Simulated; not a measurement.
# Sr4Li4Sb4, r2SCAN: a self-consistent calculation at fixed positions

Program: an electronic-structure code (development build), plane waves with its own PAW datasets. The cell is strained, with displaced atoms. It was generated, and needn't be a real material.

## Input

Lengths are in Å, energies in eV and positions fractional. Keys for the starting density, mixing and convergence are left out.

```yaml
crystal:
  lattice:
    - [8.010863, 0.133997, -0.028412]
    - [0.080234, 5.047841, -0.002192]
    - [-0.029864, -0.003847, 8.832198]
  atoms:
    - { symbol: Sr, position: [0.002087, 0.23679, 0.290486] }
    - { symbol: Sr, position: [0.49469, 0.754458, 0.794765] }
    - { symbol: Sr, position: [0.487774, 0.245434, 0.210275] }
    - { symbol: Sr, position: [0.987664, 0.756926, 0.702424] }
    - { symbol: Li, position: [0.341301, 0.756553, 0.421685] }
    - { symbol: Li, position: [0.15681, 0.253953, 0.924963] }
    - { symbol: Li, position: [0.837017, 0.74611, 0.073861] }
    - { symbol: Li, position: [0.658166, 0.234265, 0.5766] }
    - { symbol: Sb, position: [0.280763, 0.256117, 0.590827] }
    - { symbol: Sb, position: [0.229758, 0.747555, 0.093857] }
    - { symbol: Sb, position: [0.758302, 0.251102, 0.899954] }
    - { symbol: Sb, position: [0.720951, 0.752156, 0.405713] }
kpoints:
  mp_grid: { grid: [3, 4, 2], shift: [0.0, 0.0, 0.0] }
magnetization:
  spin_polarized: false
scf:
  occupations: { method: fermi_dirac }
  lower_state_search: "off"
hamiltonian:
  pseudopotentials: { kind: paw }
  xc: r2scan
basis:
  ecutwfc: 500
```

## Result

- Free energy: -41050.7181 eV per cell, -3420.8932 eV per atom (its zero depends on the PAW datasets)
- Energy extrapolated to zero smearing: -41050.7173 eV per cell
- Valence electrons: 112
- k-points at the start of the run: 14
- Spin: not polarised

Electrons near each atom are the smooth valence density's integral over a sphere (radii in Å: Sr 1.40, Li 1.40, Sb 1.40). The spheres may overlap, only waves up to 11 Å⁻¹ are summed, and the values aren't ionic charges.

| Atom | Electrons |
|---|---|
| Sr 1 | 7.97 |
| Sr 2 | 7.98 |
| Sr 3 | 7.98 |
| Sr 4 | 7.97 |
| Li 5 | 2.54 |
| Li 6 | 2.49 |
| Li 7 | 2.49 |
| Li 8 | 2.55 |
| Sb 9 | 13.18 |
| Sb 10 | 13.20 |
| Sb 11 | 13.19 |
| Sb 12 | 13.19 |

Long-wave Fourier components of the smooth valence density, as the integral over the cell of the density times exp(-iG·r), in electrons:

| h k l | d, Å | Re | Im |
|---|---|---|---|
| 0 0 1 | 8.832 | -0.60 | 0.01 |
| 1 0 0 | 8.008 | -2.77 | -0.21 |
| 1 0 -1 | 5.953 | 4.34 | 0.17 |
| 1 0 1 | 5.912 | 0.66 | -0.97 |
| 0 1 0 | 5.046 | 0.93 | 0.04 |
| 0 0 2 | 4.416 | 0.02 | 0.43 |
| 0 1 -1 | 4.383 | -5.57 | 0.80 |
| 0 1 1 | 4.380 | 4.64 | -0.16 |
| 1 1 0 | 4.333 | -0.33 | 1.68 |
| 1 -1 0 | 4.207 | 0.82 | -0.10 |
| 2 0 0 | 4.004 | -21.5 | 0.64 |
| 1 1 -1 | 3.897 | 30.5 | -1.10 |
| 1 1 1 | 3.884 | 27.8 | 0.23 |
| 1 0 -2 | 3.878 | 33.1 | 0.53 |

This state isn't known to be the ground state.
